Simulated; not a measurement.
# Tl2Ti2S10P2, PBE: a self-consistent calculation at fixed positions

Program: an electronic-structure code (development build), plane waves with its own PAW datasets. The cell is a crystal's, with a point defect. It was generated, and needn't be a real material.

## Input

Lengths are in Å, energies in eV and positions fractional. Keys for the starting density, mixing and convergence are left out.

```yaml
crystal:
  lattice:
    - [5.950692, 0.03064, 0.069445]
    - [-0.191459, 6.769969, -0.003012]
    - [-1.060484, -2.472005, 8.859753]
  atoms:
    - { symbol: Tl, position: [0.261208, 0.312826, 0.541752] }
    - { symbol: Tl, position: [0.700556, 0.678332, 0.445915] }
    - { symbol: Ti, position: [0.509361, 0.283795, 0.014562] }
    - { symbol: Ti, position: [0.516763, 0.69363, 0.997648] }
    - { symbol: S, position: [0.752627, 0.084522, 0.26741] }
    - { symbol: P, position: [0.274517, 0.874086, 0.745532] }
    - { symbol: S, position: [0.38614, 0.031663, 0.177221] }
    - { symbol: P, position: [0.641107, 0.925943, 0.835005] }
    - { symbol: S, position: [0.342474, 0.551465, 0.155199] }
    - { symbol: S, position: [0.673694, 0.458481, 0.868286] }
    - { symbol: S, position: [0.828474, 0.309689, 0.17672] }
    - { symbol: S, position: [0.165388, 0.691887, 0.819316] }
    - { symbol: S, position: [0.15259, 0.156225, 0.833423] }
    - { symbol: S, position: [0.872418, 0.839092, 0.178156] }
    - { symbol: S, position: [0.771213, 0.179257, 0.494791] }
    - { symbol: S, position: [0.24232, 0.82673, 0.507371] }
kpoints:
  mp_grid: { grid: [3, 3, 2], shift: [0.0, 0.5, 0.5] }
magnetization:
  spin_polarized: false
scf:
  occupations: { method: fermi_dirac }
  lower_state_search: "off"
hamiltonian:
  pseudopotentials: { kind: paw }
  xc: pbe
basis:
  ecutwfc: 420
```

## Result

- Free energy: -38422.4716 eV per cell, -2401.4045 eV per atom (its zero depends on the PAW datasets)
- Energy extrapolated to zero smearing: -38422.4094 eV per cell
- Valence electrons: 120
- k-points at the start of the run: 9
- Spin: not polarised

Electrons near each atom are the smooth valence density's integral over a sphere (radii in Å: Tl 1.40, Ti 1.40, S 1.32, P 1.39). The spheres may overlap, only waves up to 11 Å⁻¹ are summed, and the values aren't ionic charges.

| Atom | Electrons |
|---|---|
| Tl 1 | 11.15 |
| Tl 2 | 11.15 |
| Ti 3 | 11.24 |
| Ti 4 | 11.46 |
| S 5 | 6.30 |
| P 6 | 6.06 |
| S 7 | 5.26 |
| P 8 | 4.45 |
| S 9 | 5.43 |
| S 10 | 5.57 |
| S 11 | 5.57 |
| S 12 | 5.92 |
| S 13 | 5.43 |
| S 14 | 5.67 |
| S 15 | 5.35 |
| S 16 | 5.33 |

Long-wave Fourier components of the smooth valence density, as its integral over the cell times exp(-iG·r), in electrons:

| h k l | d, Å | Re | Im |
|---|---|---|---|
| 0 0 1 | 8.871 | 9.19 | -4.16 |
| 0 1 0 | 6.523 | -2.69 | 0.88 |
| 0 1 -1 | 6.092 | -1.36 | 1.88 |
| 1 0 0 | 5.910 | -24.3 | 1.62 |
| 1 0 -1 | 5.202 | -33.7 | 0.10 |
| 0 1 1 | 4.690 | -4.17 | -1.07 |
| 1 0 1 | 4.677 | -1.96 | 4.50 |
| 1 -1 0 | 4.500 | 11.3 | 1.55 |
| 0 0 2 | 4.436 | 19.7 | 0.59 |
| 1 1 -1 | 4.306 | 7.03 | 1.69 |
| 1 1 0 | 4.269 | 3.20 | -2.86 |
| 0 1 -2 | 4.233 | -5.17 | -1.83 |
| 1 -1 1 | 4.181 | -0.63 | -3.48 |
| 1 -1 -1 | 3.864 | -7.65 | -3.20 |

This state isn't known to be the ground state.
